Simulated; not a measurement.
# Pb2Ti4Pr4, r2SCAN: a self-consistent calculation at fixed positions

Program: an electronic-structure code (development build), plane waves with its own PAW datasets. The cell is a known structure type with other elements put in, at an estimated volume. It was generated, and needn't be a real material.

## Input

Lengths are in Å, energies in eV and positions fractional. Keys for the starting density, mixing and convergence are left out.

```yaml
crystal:
  lattice:
    - [7.87967513, 0.0, 0.0]
    - [0.0, 7.87967513, 0.0]
    - [0.0, 0.0, 3.83725921]
  atoms:
    - { symbol: Pb, position: [0.0, 0.0, 0.0] }
    - { symbol: Pb, position: [0.5, 0.5, 0.0] }
    - { symbol: Ti, position: [0.377, 0.877, 0.0] }
    - { symbol: Ti, position: [0.123, 0.377, 0.0] }
    - { symbol: Ti, position: [0.623, 0.123, 0.0] }
    - { symbol: Ti, position: [0.877, 0.623, 0.0] }
    - { symbol: Pr, position: [0.1763, 0.6763, 0.5] }
    - { symbol: Pr, position: [0.3237, 0.1763, 0.5] }
    - { symbol: Pr, position: [0.8237, 0.3237, 0.5] }
    - { symbol: Pr, position: [0.6763, 0.8237, 0.5] }
kpoints:
  mp_grid: { grid: [3, 3, 5], shift: [0.0, 0.0, 0.5] }
magnetization:
  spin_polarized: false
scf:
  occupations: { method: cold, width: 0.0248 }
hamiltonian:
  pseudopotentials: { kind: paw }
  xc: r2scan
basis:
  ecutwfc: 500
```

## Result

- Free energy: -61648.3774 eV per cell, -6164.8377 eV per atom (its zero depends on the PAW datasets)
- Energy extrapolated to zero smearing: -61648.3779 eV per cell
- Valence electrons: 128
- k-points at the start of the run: 23 (the crystal's symmetry wasn't imposed)
- Spin: not polarised

Electrons near each atom are the smooth valence density's integral over a sphere (radii in Å: Pb 1.40, Ti 1.40, Pr 1.40). The spheres may overlap, only waves up to 11 Å⁻¹ are summed, and the values aren't ionic charges.

| Atom | Electrons |
|---|---|
| Pb 1 | 12.17 |
| Pb 2 | 12.17 |
| Ti 3 | 10.89 |
| Ti 4 | 10.89 |
| Ti 5 | 10.89 |
| Ti 6 | 10.89 |
| Pr 7 | 10.57 |
| Pr 8 | 10.57 |
| Pr 9 | 10.57 |
| Pr 10 | 10.57 |

Long-wave Fourier components of the smooth valence density, as its integral over the cell times exp(-iG·r), in electrons:

| h k l | d, Å | Re | Im |
|---|---|---|---|
| 1 1 0 | 5.572 | -6.02 | 0.00 |
| 1 -1 0 | 5.572 | -6.02 | 0.00 |
| 0 2 0 | 3.940 | 1.73 | 0.00 |
| 2 0 0 | 3.940 | 1.73 | 0.00 |
| 0 0 1 | 3.837 | 23.2 | 0.00 |
| 1 2 0 | 3.524 | 3.24 | 0.00 |
| 1 -2 0 | 3.524 | -3.24 | 0.00 |
| 2 1 0 | 3.524 | -3.24 | 0.00 |
| 2 -1 0 | 3.524 | 3.24 | 0.00 |
| 1 1 1 | 3.160 | 5.09 | -0.01 |
| 1 1 -1 | 3.160 | 5.09 | 0.01 |
| 1 -1 1 | 3.160 | 5.09 | 0.01 |
| 1 -1 -1 | 3.160 | 5.09 | -0.01 |
| 2 2 0 | 2.786 | 21.3 | 0.00 |

This state isn't known to be the ground state.
